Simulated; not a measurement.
# BaMg2Li2Si2, r2SCAN: a self-consistent calculation at fixed positions

Program: an electronic-structure code (development build), plane waves with its own PAW datasets. The cell is a known structure type with other elements put in, at an estimated volume. It was generated, and needn't be a real material.

## Input

Lengths are in Å, energies in eV and positions fractional. Keys for the starting density, mixing and convergence are left out.

```yaml
crystal:
  lattice:
    - [4.538255, 0.0, 0.0]
    - [-2.269127, 3.930245, 0.0]
    - [0.0, -2.62016, 8.583311]
  atoms:
    - { symbol: Ba, position: [0.0, 0.0, 0.0] }
    - { symbol: Mg, position: [0.86435, 0.7287, 0.59305] }
    - { symbol: Mg, position: [0.13565, 0.2713, 0.40695] }
    - { symbol: Li, position: [0.4296, 0.8592, 0.2888] }
    - { symbol: Li, position: [0.5704, 0.1408, 0.7112] }
    - { symbol: Si, position: [0.75706, 0.51412, 0.27118] }
    - { symbol: Si, position: [0.24294, 0.48588, 0.72882] }
kpoints:
  mp_grid: { grid: [5, 5, 2], shift: [0.0, 0.5, 0.5] }
magnetization:
  spin_polarized: false
scf:
  occupations: { method: methfessel_paxton, width: 0.1901 }
  lower_state_search: "off"
hamiltonian:
  pseudopotentials: { kind: paw }
  xc: r2scan
basis:
  ecutwfc: 500
```

## Result

- Free energy: -11508.2538 eV per cell, -1644.0363 eV per atom (its zero depends on the PAW datasets)
- Energy extrapolated to zero smearing: -11508.2547 eV per cell
- Valence electrons: 44
- k-points at the start of the run: 15
- Spin: not polarised

Electrons near each atom are the smooth valence density's integral over a sphere (radii in Å: Ba 1.40, Mg 1.40, Li 1.40, Si 1.40). The spheres may overlap, only waves up to 11 Å⁻¹ are summed, and the values aren't ionic charges.

| Atom | Electrons |
|---|---|
| Ba 1 | 7.35 |
| Mg 2 | 8.96 |
| Mg 3 | 8.96 |
| Li 4 | 2.82 |
| Li 5 | 2.82 |
| Si 6 | 3.25 |
| Si 7 | 3.25 |

Long-wave Fourier components of the smooth valence density, as its integral over the cell times exp(-iG·r), in electrons:

| h k l | d, Å | Re | Im |
|---|---|---|---|
| 0 0 1 | 8.583 | -9.47 | 0.00 |
| 0 0 2 | 4.292 | 3.36 | 0.00 |
| 0 1 -1 | 3.885 | 11.8 | 0.00 |
| 1 -1 0 | 3.885 | 11.8 | 0.00 |
| 1 0 0 | 3.885 | 11.8 | 0.00 |
| 0 1 0 | 3.759 | 1.57 | 0.00 |
| 1 0 -1 | 3.759 | 1.56 | 0.00 |
| 1 -1 1 | 3.759 | 1.56 | 0.00 |
| 0 1 -2 | 3.354 | -7.99 | 0.00 |
| 1 -1 -1 | 3.354 | -7.98 | 0.00 |
| 1 0 1 | 3.354 | -7.98 | 0.00 |
| 0 1 1 | 3.124 | 0.19 | 0.00 |
| 1 0 -2 | 3.124 | 0.19 | 0.00 |
| 1 -1 2 | 3.124 | 0.19 | 0.00 |

This state isn't known to be the ground state.
